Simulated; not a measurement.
# O3IrSr2, a composed functional: a self-consistent calculation at fixed positions

Program: an electronic-structure code (development build), plane waves with its own PAW datasets. The cell is a known structure type with other elements put in, then strained and with its atoms displaced. It was generated, and needn't be a real material.

## Input

Lengths are in Å, energies in eV and positions fractional. Keys for the starting density, mixing and convergence are left out.

```yaml
crystal:
  lattice:
    - [0.039287, 3.471504, -0.014386]
    - [3.964281, 0.044238, -0.019061]
    - [2.03251, 1.783982, -6.442095]
  atoms:
    - { symbol: O, position: [0.000189, 0.539979, 0.992848] }
    - { symbol: Ir, position: [0.970204, 0.999943, 0.987385] }
    - { symbol: O, position: [0.194151, 0.157246, 0.672943] }
    - { symbol: O, position: [0.831215, 0.817971, 0.314565] }
    - { symbol: Sr, position: [0.328809, 0.328397, 0.324018] }
    - { symbol: Sr, position: [0.651545, 0.682349, 0.695499] }
kpoints:
  mp_grid: { grid: [5, 5, 3], shift: [0.5, 0.5, 0.5] }
magnetization:
  spin_polarized: false
scf:
  occupations: { method: gaussian, width: 0.0988 }
  lower_state_search: "off"
hamiltonian:
  pseudopotentials: { kind: paw }
  xc: { exchange: r2scan, correlation: pbesol }
basis:
  ecutwfc: 500
```

## Result

- Free energy: -20800.2321 eV per cell, -3466.7054 eV per atom (its zero depends on the PAW datasets)
- Energy extrapolated to zero smearing: -20800.2270 eV per cell
- Valence electrons: 55
- k-points at the start of the run: 38
- Spin: not polarised

Electrons near each atom are the smooth valence density's integral over a sphere (radii in Å: O 0.95, Ir 1.40, Sr 1.40). The spheres may overlap, only waves up to 11 Å⁻¹ are summed, and the values aren't ionic charges.

| Atom | Electrons |
|---|---|
| O 1 | 5.84 |
| Ir 2 | 16.37 |
| O 3 | 5.78 |
| O 4 | 5.71 |
| Sr 5 | 8.17 |
| Sr 6 | 8.17 |

Long-wave Fourier components of the smooth valence density, as its integral over the cell times exp(-iG·r), in electrons:

| h k l | d, Å | Re | Im |
|---|---|---|---|
| 0 0 1 | 6.425 | 9.30 | 1.61 |
| 0 1 1 | 3.797 | 5.35 | 3.40 |
| 0 1 0 | 3.777 | 6.84 | 1.81 |
| 1 0 1 | 3.357 | 15.3 | 2.82 |
| 1 0 0 | 3.344 | 13.8 | 1.36 |
| 0 0 2 | 3.212 | 2.20 | 2.52 |
| 0 1 2 | 2.923 | 4.98 | -0.48 |
| 0 1 -1 | 2.896 | 5.42 | 0.39 |
| 1 0 2 | 2.707 | 12.1 | 2.89 |
| 1 0 -1 | 2.686 | 12.4 | 2.75 |
| 1 1 1 | 2.641 | 20.2 | 3.20 |
| 1 -1 0 | 2.583 | 19.9 | 0.01 |
| 1 1 2 | 2.453 | -0.25 | 3.31 |
| 1 1 0 | 2.432 | -4.40 | 2.31 |

This state isn't known to be the ground state.
